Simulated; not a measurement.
# BeSe2, BLYP: a self-consistent calculation at fixed positions

Program: an electronic-structure code (development build), plane waves with its own PAW datasets. The system is an isolated atom, molecule or cluster in a periodic box.

## Input

Lengths are in Å, energies in eV and positions fractional. Keys for the starting density, mixing and convergence are left out.

```yaml
crystal:
  lattice:
    - [9.312035, 0.0, 0.0]
    - [0.0, 8.630135, 0.0]
    - [0.0, 0.0, 9.137979]
  atoms:
    - { symbol: Be, position: [0.519241021, 0.409171464, 0.586818427] }
    - { symbol: Se, position: [0.379208707, 0.590828536, 0.613568289] }
    - { symbol: Se, position: [0.620791293, 0.421654341, 0.386431711] }
kpoints:
  mp_grid: { grid: [1, 1, 1], shift: [0.0, 0.0, 0.0] }
magnetization:
  spin_polarized: false
scf:
  occupations: { method: fermi_dirac }
  lower_state_search: "off"
hamiltonian:
  pseudopotentials: { kind: paw }
  xc: blyp
basis:
  ecutwfc: 420
```

## Result

- Free energy: -11051.7779 eV per cell, -3683.9260 eV per atom (its zero depends on the PAW datasets)
- Energy extrapolated to zero smearing: -11051.6643 eV per cell
- Valence electrons: 34
- k-points at the start of the run: 1
- Spin: not polarised

Electrons near each atom are the smooth valence density's integral over a sphere (radii in Å: Be 1.31, Se 1.40). The spheres may overlap, only waves up to 11 Å⁻¹ are summed, and the values aren't ionic charges.

| Atom | Electrons |
|---|---|
| Be 1 | 1.94 |
| Se 2 | 14.77 |
| Se 3 | 14.76 |

Long-wave Fourier components of the smooth valence density, as its integral over the cell times exp(-iG·r), in electrons:

| h k l | d, Å | Re | Im |
|---|---|---|---|
| 1 0 0 | 9.312 | -23.8 | 0.17 |
| 0 0 1 | 9.138 | -24.5 | 0.73 |
| 0 1 0 | 8.630 | -27.5 | 0.28 |
| 1 0 1 | 6.522 | 30.2 | -0.78 |
| 1 0 -1 | 6.522 | 4.14 | 0.48 |
| 1 1 0 | 6.330 | 29.4 | -0.58 |
| 1 -1 0 | 6.330 | 9.17 | -0.44 |
| 0 1 1 | 6.274 | 10.6 | -0.34 |
| 0 1 -1 | 6.274 | 29.2 | 0.06 |
| 1 1 1 | 5.203 | -25.5 | 1.06 |
| 1 1 -1 | 5.203 | -17.1 | -0.31 |
| 1 -1 1 | 5.203 | -23.8 | 0.21 |
| 1 -1 -1 | 5.203 | 10.5 | 0.57 |
| 2 0 0 | 4.656 | 2.46 | -0.22 |

This state isn't known to be the ground state.
